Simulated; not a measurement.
# Rh3LuAgNMn3, BLYP: a self-consistent calculation at fixed positions

Program: an electronic-structure code (development build), plane waves with its own PAW datasets. The cell is a stack of two films. It was generated, and needn't be a real material.

## Input

Lengths are in Å, energies in eV and positions fractional. Keys for the starting density, mixing and convergence are left out.

```yaml
crystal:
  lattice:
    - [4.121962, -0.003054, -0.013718]
    - [-0.003054, 3.932962, -0.06404]
    - [-0.030829, -0.143916, 9.249572]
  atoms:
    - { symbol: Rh, position: [0.982671, 0.053051, 0.335099] }
    - { symbol: Rh, position: [0.000135, 0.552317, 0.14732] }
    - { symbol: Rh, position: [0.483204, 0.060961, 0.110276] }
    - { symbol: Lu, position: [0.480991, 0.545664, 0.336562] }
    - { symbol: Ag, position: [0.363566, 0.782859, 0.80095] }
    - { symbol: "N", position: [0.865374, 0.285608, 0.609585] }
    - { symbol: Mn, position: [0.842131, 0.306442, 0.85141] }
    - { symbol: Mn, position: [0.393866, 0.300322, 0.598685] }
    - { symbol: Mn, position: [0.841322, 0.836831, 0.597643] }
kpoints:
  mp_grid: { grid: [5, 5, 2], shift: [0.0, 0.5, 0.0] }
magnetization:
  spin_polarized: false
scf:
  occupations: { method: fermi_dirac }
  lower_state_search: "off"
hamiltonian:
  pseudopotentials: { kind: paw }
  xc: blyp
basis:
  ecutwfc: 420
```

## Result

- Free energy: -53713.7547 eV per cell, -5968.1950 eV per atom (its zero depends on the PAW datasets)
- Energy extrapolated to zero smearing: -53713.4428 eV per cell
- Valence electrons: 145
- k-points at the start of the run: 26
- Spin: not polarised

Electrons near each atom are the smooth valence density's integral over a sphere (radii in Å: Rh 1.40, Lu 1.40, Ag 1.40, N 1.02, Mn 1.40). The spheres may overlap, only waves up to 11 Å⁻¹ are summed, and the values aren't ionic charges.

| Atom | Electrons |
|---|---|
| Rh 1 | 16.30 |
| Rh 2 | 16.23 |
| Rh 3 | 16.03 |
| Lu 4 | 23.19 |
| Ag 5 | 18.11 |
| N 6 | 4.94 |
| Mn 7 | 14.03 |
| Mn 8 | 14.67 |
| Mn 9 | 14.96 |

Long-wave Fourier components of the smooth valence density, as its integral over the cell times exp(-iG·r), in electrons:

| h k l | d, Å | Re | Im |
|---|---|---|---|
| 0 0 1 | 9.246 | -11.3 | -9.09 |
| 0 0 2 | 4.623 | -24.8 | -2.80 |
| 1 0 0 | 4.122 | -10.4 | 2.05 |
| 0 1 0 | 3.932 | -6.42 | -0.92 |
| 1 0 -1 | 3.774 | 5.08 | -2.18 |
| 1 0 1 | 3.755 | 0.28 | -2.86 |
| 0 1 -1 | 3.660 | 2.62 | -8.28 |
| 0 1 1 | 3.577 | 2.32 | 7.76 |
| 1 0 -2 | 3.087 | 0.78 | 11.6 |
| 0 0 3 | 3.082 | -0.23 | 4.69 |
| 1 0 2 | 3.066 | 4.22 | 1.92 |
| 0 1 -2 | 3.043 | 11.3 | -1.24 |
| 0 1 2 | 2.949 | 2.92 | -18.9 |
| 1 -1 0 | 2.847 | 1.16 | 6.70 |

This state isn't known to be the ground state.
